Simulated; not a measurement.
# Cd2P2Li2, r2SCAN: a self-consistent calculation at fixed positions

Program: an electronic-structure code (development build), plane waves with its own PAW datasets. The cell is a known structure type with other elements put in, at an estimated volume. It was generated, and needn't be a real material.

## Input

Lengths are in Å, energies in eV and positions fractional. Keys for the starting density, mixing and convergence are left out.

```yaml
crystal:
  lattice:
    - [4.537044, 0.0, 0.0]
    - [0.0, 4.537044, 0.0]
    - [0.0, 0.0, 6.53936]
  atoms:
    - { symbol: Cd, position: [0.0, 0.0, 0.0] }
    - { symbol: Cd, position: [0.5, 0.5, 0.0] }
    - { symbol: P, position: [0.0, 0.5, 0.7638] }
    - { symbol: P, position: [0.5, 0.0, 0.2362] }
    - { symbol: Li, position: [0.0, 0.0, 0.5] }
    - { symbol: Li, position: [0.5, 0.5, 0.5] }
kpoints:
  mp_grid: { grid: [4, 4, 3], shift: [0.0, 0.0, 0.5] }
magnetization:
  spin_polarized: false
scf:
  occupations: { method: gaussian, width: 0.0482 }
  lower_state_search: "off"
hamiltonian:
  pseudopotentials: { kind: paw }
  xc: r2scan
basis:
  ecutwfc: 500
```

## Result

- Free energy: -18467.5013 eV per cell, -3077.9169 eV per atom (its zero depends on the PAW datasets)
- Energy extrapolated to zero smearing: -18467.5013 eV per cell
- Valence electrons: 56
- k-points at the start of the run: 12
- Spin: not polarised

Electrons near each atom are the smooth valence density's integral over a sphere (radii in Å: Cd 1.40, P 1.39, Li 1.40). The spheres may overlap, only waves up to 11 Å⁻¹ are summed, and the values aren't ionic charges.

| Atom | Electrons |
|---|---|
| Cd 1 | 18.67 |
| Cd 2 | 18.67 |
| P 3 | 4.41 |
| P 4 | 4.41 |
| Li 5 | 2.43 |
| Li 6 | 2.43 |

Long-wave Fourier components of the smooth valence density, as the integral over the cell of the density times exp(-iG·r), in electrons:

| h k l | d, Å | Re | Im |
|---|---|---|---|
| 0 0 1 | 6.539 | 31.9 | 0.00 |
| 0 1 1 | 3.728 | 0.00 | -5.37 |
| 0 1 -1 | 3.728 | 0.00 | 5.37 |
| 1 0 1 | 3.728 | 0.00 | 5.37 |
| 1 0 -1 | 3.728 | 0.00 | -5.37 |
| 0 0 2 | 3.270 | 27.9 | 0.00 |
| 1 1 0 | 3.208 | 27.6 | 0.00 |
| 1 -1 0 | 3.208 | 27.6 | 0.00 |
| 1 1 1 | 2.880 | 22.4 | 0.00 |
| 1 1 -1 | 2.880 | 22.4 | 0.00 |
| 1 -1 1 | 2.880 | 22.4 | 0.00 |
| 1 -1 -1 | 2.880 | 22.4 | 0.00 |
| 0 1 2 | 2.653 | 0.00 | -0.41 |
| 0 1 -2 | 2.653 | 0.00 | 0.41 |

This state isn't known to be the ground state.
